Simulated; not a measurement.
# Cu2NiSnS4, r2SCAN: a self-consistent calculation at fixed positions

Program: an electronic-structure code (development build), plane waves with its own PAW datasets. The cell is a known structure type with other elements put in, at an estimated volume. It was generated, and needn't be a real material.

## Input

Lengths are in Å, energies in eV and positions fractional. Keys for the starting density, mixing and convergence are left out.

```yaml
crystal:
  lattice:
    - [0.0, 5.500438, 0.0]
    - [5.500438, 0.0, 0.0]
    - [2.750219, 2.750219, -5.413129]
  atoms:
    - { symbol: Cu, position: [0.75, 0.25, 0.5] }
    - { symbol: Cu, position: [0.25, 0.75, 0.5] }
    - { symbol: Ni, position: [0.0, 0.0, 0.0] }
    - { symbol: Sn, position: [0.5, 0.5, 0.0] }
    - { symbol: S, position: [0.62593, 0.62593, 0.25976] }
    - { symbol: S, position: [0.37407, 0.88569, 0.74024] }
    - { symbol: S, position: [0.11431, 0.11431, 0.25976] }
    - { symbol: S, position: [0.88569, 0.37407, 0.74024] }
kpoints:
  mp_grid: { grid: [4, 4, 4], shift: [0.0, 0.0, 0.5] }
magnetization:
  spin_polarized: false
scf:
  occupations: { method: fermi_dirac }
  lower_state_search: "off"
hamiltonian:
  pseudopotentials: { kind: paw }
  xc: r2scan
basis:
  ecutwfc: 500
```

## Result

- Free energy: -28772.4768 eV per cell, -3596.5596 eV per atom (its zero depends on the PAW datasets)
- Energy extrapolated to zero smearing: -28772.3586 eV per cell
- Valence electrons: 94
- k-points at the start of the run: 11
- Spin: not polarised

Electrons near each atom are the smooth valence density's integral over a sphere (radii in Å: Cu 1.40, Ni 1.38, Sn 1.40, S 1.32). The spheres may overlap, only waves up to 11 Å⁻¹ are summed, and the values aren't ionic charges.

| Atom | Electrons |
|---|---|
| Cu 1 | 18.63 |
| Cu 2 | 18.63 |
| Ni 3 | 17.46 |
| Sn 4 | 12.31 |
| S 5 | 5.41 |
| S 6 | 5.41 |
| S 7 | 5.41 |
| S 8 | 5.41 |

Long-wave Fourier components of the smooth valence density, as its integral over the cell times exp(-iG·r), in electrons:

| h k l | d, Å | Re | Im |
|---|---|---|---|
| 0 0 1 | 5.413 | -8.07 | 0.00 |
| 0 1 0 | 4.904 | 5.53 | 0.00 |
| 0 1 1 | 4.904 | 5.53 | 0.00 |
| 1 0 0 | 4.904 | 5.53 | 0.00 |
| 1 0 1 | 4.904 | 5.53 | 0.00 |
| 1 1 1 | 3.889 | -7.37 | 0.00 |
| 1 -1 0 | 3.889 | -7.37 | 0.00 |
| 1 1 0 | 3.159 | 52.1 | -11.3 |
| 1 1 2 | 3.159 | 52.1 | 11.3 |
| 1 -1 1 | 3.159 | 52.1 | -11.3 |
| 1 -1 -1 | 3.159 | 52.1 | 11.3 |
| 0 1 2 | 3.017 | 5.27 | 0.00 |
| 0 1 -1 | 3.017 | 5.27 | 0.00 |
| 1 0 2 | 3.017 | 5.27 | 0.00 |

This state isn't known to be the ground state.
